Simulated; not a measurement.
# BeK4As2, a composed functional: a self-consistent calculation at fixed positions

Program: an electronic-structure code (development build), plane waves with its own PAW datasets. The cell is strained, with displaced atoms. It was generated, and needn't be a real material.

## Input

Lengths are in Å, energies in eV and positions fractional. Keys for the starting density, mixing and convergence are left out.

```yaml
crystal:
  lattice:
    - [2.850107, 4.966251, -0.02226]
    - [-2.836235, 4.958242, -0.035325]
    - [0.015155, -3.358493, 8.673985]
  atoms:
    - { symbol: Be, position: [0.034966, 0.978897, 0.98009] }
    - { symbol: K, position: [0.378502, 0.384155, 0.114497] }
    - { symbol: K, position: [0.603275, 0.64043, 0.876565] }
    - { symbol: As, position: [0.131088, 0.035531, 0.249606] }
    - { symbol: As, position: [0.902902, 0.91872, 0.740059] }
    - { symbol: K, position: [0.257904, 0.203969, 0.617513] }
    - { symbol: K, position: [0.795518, 0.786738, 0.359639] }
kpoints:
  mp_grid: { grid: [4, 4, 2], shift: [0.0, 0.5, 0.0] }
magnetization:
  spin_polarized: false
scf:
  occupations: { method: fermi_dirac }
  lower_state_search: "off"
hamiltonian:
  pseudopotentials: { kind: paw }
  xc: { exchange: b88, correlation: vwn5 }
basis:
  ecutwfc: 420
```

## Result

- Free energy: -16159.8984 eV per cell, -2308.5569 eV per atom (its zero depends on the PAW datasets)
- Energy extrapolated to zero smearing: -16159.8982 eV per cell
- Valence electrons: 68
- k-points at the start of the run: 16
- Spin: not polarised

Electrons near each atom are the smooth valence density's integral over a sphere (radii in Å: Be 1.31, K 1.40, As 1.40). The spheres may overlap, only waves up to 11 Å⁻¹ are summed, and the values aren't ionic charges.

| Atom | Electrons |
|---|---|
| Be 1 | 1.81 |
| K 2 | 7.85 |
| K 3 | 7.84 |
| As 4 | 14.04 |
| As 5 | 14.14 |
| K 6 | 7.86 |
| K 7 | 7.85 |

Long-wave Fourier components of the smooth valence density, as its integral over the cell times exp(-iG·r), in electrons:

| h k l | d, Å | Re | Im |
|---|---|---|---|
| 0 0 1 | 8.654 | 1.59 | -0.32 |
| 1 1 -1 | 4.884 | 20.1 | -0.82 |
| 1 0 0 | 4.851 | 11.9 | -3.22 |
| 0 1 0 | 4.833 | 19.2 | 4.46 |
| 0 1 -1 | 4.622 | -2.44 | 1.47 |
| 1 0 -1 | 4.620 | 5.09 | -0.15 |
| 1 1 0 | 4.617 | 1.52 | 2.06 |
| 0 0 2 | 4.327 | -23.6 | -1.37 |
| 1 1 -2 | 3.964 | -18.8 | -0.44 |
| 1 0 1 | 3.928 | -19.7 | -0.65 |
| 0 1 1 | 3.906 | -14.0 | -0.11 |
| 0 1 -2 | 3.592 | -1.98 | -4.08 |
| 1 0 -2 | 3.582 | 0.88 | -0.82 |
| 1 1 1 | 3.567 | -0.48 | -1.97 |

This state isn't known to be the ground state.
